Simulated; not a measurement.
# ScInAg2Cs2H2, PBE: a self-consistent calculation at fixed positions

Program: an electronic-structure code (development build), plane waves with its own PAW datasets. The cell is a stack of two films. It was generated, and needn't be a real material.

## Input

Lengths are in Å, energies in eV and positions fractional. Keys for the starting density, mixing and convergence are left out.

```yaml
crystal:
  lattice:
    - [4.58541, 0.005502, 0.030804]
    - [-0.005502, -4.560834, -0.024797]
    - [0.068142, 0.054854, 10.149441]
  atoms:
    - { symbol: Sc, position: [0.168459, 0.031677, 0.089664] }
    - { symbol: In, position: [0.543902, 0.41003, 0.068843] }
    - { symbol: Ag, position: [0.184783, 0.384819, 0.243399] }
    - { symbol: Ag, position: [0.573086, 0.935534, 0.270287] }
    - { symbol: Cs, position: [0.751068, 0.443246, 0.519653] }
    - { symbol: Cs, position: [0.344459, 0.911477, 0.821883] }
    - { symbol: H, position: [0.274805, 0.947326, 0.487993] }
    - { symbol: H, position: [0.830422, 0.351808, 0.793013] }
kpoints:
  mp_grid: { grid: [4, 4, 2], shift: [0.0, 0.5, 0.5] }
magnetization:
  spin_polarized: false
scf:
  occupations: { method: fermi_dirac, width: 0.0597 }
  lower_state_search: "off"
hamiltonian:
  pseudopotentials: { kind: paw }
  xc: pbe
basis:
  ecutwfc: 420
```

## Result

- Free energy: -34283.3961 eV per cell, -4285.4245 eV per atom (its zero depends on the PAW datasets)
- Energy extrapolated to zero smearing: -34283.3699 eV per cell
- Valence electrons: 82
- k-points at the start of the run: 16
- Spin: not polarised

Electrons near each atom are the smooth valence density's integral over a sphere (radii in Å: Sc 1.40, In 1.40, Ag 1.40, Cs 1.40, H 0.66). The spheres may overlap, only waves up to 11 Å⁻¹ are summed, and the values aren't ionic charges.

| Atom | Electrons |
|---|---|
| Sc 1 | 9.96 |
| In 2 | 11.72 |
| Ag 3 | 18.34 |
| Ag 4 | 18.02 |
| Cs 5 | 6.70 |
| Cs 6 | 6.72 |
| H 7 | 0.55 |
| H 8 | 0.58 |

Long-wave Fourier components of the smooth valence density, as its integral over the cell times exp(-iG·r), in electrons:

| h k l | d, Å | Re | Im |
|---|---|---|---|
| 0 0 1 | 10.148 | 13.2 | -38.0 |
| 0 0 2 | 5.074 | -19.3 | -9.34 |
| 1 0 0 | 4.585 | -16.1 | -11.1 |
| 0 1 0 | 4.561 | 2.19 | -10.9 |
| 1 0 1 | 4.200 | -11.9 | -3.09 |
| 0 1 -1 | 4.177 | 10.6 | -4.10 |
| 1 0 -1 | 4.157 | 3.61 | -17.7 |
| 0 1 1 | 4.143 | -6.20 | -5.72 |
| 1 0 2 | 3.425 | 0.08 | 7.57 |
| 0 1 -2 | 3.410 | 0.52 | -7.63 |
| 0 0 3 | 3.383 | -3.88 | 11.0 |
| 1 0 -2 | 3.380 | 6.71 | 11.3 |
| 0 1 2 | 3.374 | -16.0 | 5.09 |
| 1 -1 0 | 3.237 | -0.48 | 6.07 |

This state isn't known to be the ground state.
